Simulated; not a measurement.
# AgFeS2, a composed functional: a self-consistent calculation at fixed positions

Program: an electronic-structure code (development build), plane waves with its own PAW datasets. The cell is a known structure type with other elements put in, at an estimated volume. It was generated, and needn't be a real material.

## Input

Lengths are in Å, energies in eV and positions fractional. Keys for the starting density, mixing and convergence are left out.

```yaml
crystal:
  lattice:
    - [1.757047, 3.043288, 0.0]
    - [-1.757047, 3.043288, 0.0]
    - [0.0, -2.028858, 6.859588]
  atoms:
    - { symbol: Ag, position: [0.156, 0.156, 0.468] }
    - { symbol: Fe, position: [0.0, 0.0, 0.0], spin: 4.0 }
    - { symbol: S, position: [0.2713, 0.2713, 0.8139] }
    - { symbol: S, position: [0.7341, 0.7341, 0.2023] }
kpoints:
  mp_grid: { grid: [4, 4, 2], shift: [0, 0, 0] }
magnetization:
  spin_polarized: true
scf:
  occupations: { method: fermi_dirac, width: 0.1349 }
hamiltonian:
  pseudopotentials: { kind: paw }
  xc: { exchange: pbe, correlation: pbe, exx: { coeff: 0.109 } }
basis:
  ecutwfc: 420
```

## Result

The hybrid ran on the mesh above. Its free energy and density were then corrected to a 6×6×3 mesh, by adding the change that a PBE run showed between the two meshes.

- Free energy: -13876.9200 eV per cell, -3469.2300 eV per atom (its zero depends on the PAW datasets)
- Valence electrons: 47
- k-points at the start of the run: 14
- Spin: collinear
- Total spin moment of the cell: about 3.5 μB

Electrons near each atom are the smooth valence density's integral over a sphere (radii in Å: Ag 1.40, Fe 1.40, S 1.32). The spheres may overlap, only waves up to 11 Å⁻¹ are summed, and the values aren't ionic charges. The spin moments are the program's own, from other spheres that don't overlap.

| Atom | Electrons | Spin moment, μB |
|---|---|---|
| Ag 1 | 18.01 | 0.03 |
| Fe 2 | 15.46 | 3.38 |
| S 3 | 5.42 | 0.06 |
| S 4 | 5.37 | 0.08 |

Long-wave Fourier components of the smooth valence density, as the integral over the cell of the density times exp(-iG·r), in electrons:

| h k l | d, Å | Re | Im |
|---|---|---|---|
| 0 0 1 | 6.860 | 1.24 | -3.63 |
| 0 0 2 | 3.430 | 19.9 | 5.87 |
| 0 1 0 | 3.010 | 17.8 | -10.5 |
| 1 1 -1 | 3.010 | 17.8 | 10.5 |
| 1 0 0 | 3.010 | 17.8 | -10.5 |
| 0 1 -1 | 2.918 | 1.58 | 11.3 |
| 1 1 0 | 2.918 | 1.57 | -11.3 |
| 1 0 -1 | 2.918 | 1.58 | 11.3 |
| 1 1 -2 | 2.619 | 5.83 | -7.74 |
| 0 1 1 | 2.619 | 5.83 | 7.74 |
| 1 0 1 | 2.619 | 5.83 | 7.74 |
| 0 1 -2 | 2.447 | 10.1 | -10.6 |
| 1 1 1 | 2.447 | 10.1 | 10.6 |
| 1 0 -2 | 2.447 | 10.1 | -10.6 |

This state isn't known to be the ground state. The atoms' spin moments are those before the correction to the finer mesh. A hybrid can settle in a wrong state on a partly filled d or f shell, so these values are doubtful.
